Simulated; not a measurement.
# Ni2S2, PBE: a self-consistent calculation at fixed positions

Program: an electronic-structure code (development build), plane waves with its own PAW datasets. The cell is a known structure type with other elements put in, at an estimated volume. It was generated, and needn't be a real material.

## Input

Lengths are in Å, energies in eV and positions fractional. Keys for the starting density, mixing and convergence are left out.

```yaml
crystal:
  lattice:
    - [0.0, 2.461578, 2.461578]
    - [4.923156, 0.0, 4.923156]
    - [2.461578, 2.461578, 0.0]
  atoms:
    - { symbol: Ni, position: [0.0, 0.0, 0.0], spin: 1.36, spin_axis: [0.0, 0.0, 1.0] }
    - { symbol: S, position: [0.5, 0.25, 0.5] }
    - { symbol: Ni, position: [0.0, 0.5, 0.0], spin: 1.36, spin_axis: [1.0, 0.0, 0.0] }
    - { symbol: S, position: [0.5, 0.75, 0.5] }
kpoints:
  mp_grid: { grid: [6, 3, 6], shift: [0.0, 0.0, 0.0] }
magnetization:
  noncollinear: true
  spin_orbit: false
scf:
  occupations: { method: gaussian, width: 0.2831 }
hamiltonian:
  pseudopotentials: { kind: paw }
  xc: pbe
basis:
  ecutwfc: 420
```

## Result

The moments were held by a constraint that the input above leaves out: spin_locking {"lock_directions": true}.

- Free energy: -13484.1940 eV per cell, -3371.0485 eV per atom (its zero depends on the PAW datasets)
- Energy extrapolated to zero smearing: -13484.1150 eV per cell
- Valence electrons: 48
- k-points at the start of the run: 16
- Spin: spinor wavefunctions
- Total spin moment of the cell: about (0.1, 0.0, 0.1) μB

Electrons near each atom are the smooth valence density's integral over a sphere (radii in Å: Ni 1.38, S 1.32). The spheres may overlap, only waves up to 11 Å⁻¹ are summed, and the values aren't ionic charges. The spin moments are the program's own, under a smooth weight round each atom that overlaps its neighbours', so an atom can show some of a neighbour's spin and they needn't add up to the total.

| Atom | Electrons | Spin moment (x, y, z), μB |
|---|---|---|
| Ni 1 | 17.42 | 0.00, 0.00, 0.06 |
| S 2 | 5.37 | 0.00, 0.00, 0.00 |
| Ni 3 | 17.42 | 0.06, 0.00, 0.00 |
| S 4 | 5.37 | 0.00, 0.00, 0.00 |

Long-wave Fourier components of the smooth valence density, as the integral over the cell of the density times exp(-iG·r), in electrons:

| h k l | d, Å | Re | Im |
|---|---|---|---|
| 0 0 1 | 2.842 | 21.8 | 0.00 |
| 0 2 0 | 2.842 | 21.8 | 0.00 |
| 1 0 0 | 2.842 | 21.8 | 0.00 |
| 1 2 1 | 2.842 | 21.8 | 0.00 |
| 0 2 1 | 2.462 | 27.7 | 0.00 |
| 1 0 1 | 2.462 | 27.7 | 0.00 |
| 1 2 0 | 2.462 | 27.7 | 0.00 |
| 1 4 1 | 1.741 | 19.2 | 0.00 |
| 2 2 1 | 1.741 | 19.2 | 0.00 |
| 0 2 -1 | 1.741 | 19.2 | 0.00 |
| 1 0 -1 | 1.741 | 19.2 | 0.00 |
| 1 2 2 | 1.741 | 19.2 | 0.00 |
| 1 -2 0 | 1.741 | 19.2 | 0.00 |
| 0 2 2 | 1.484 | 15.6 | 0.00 |
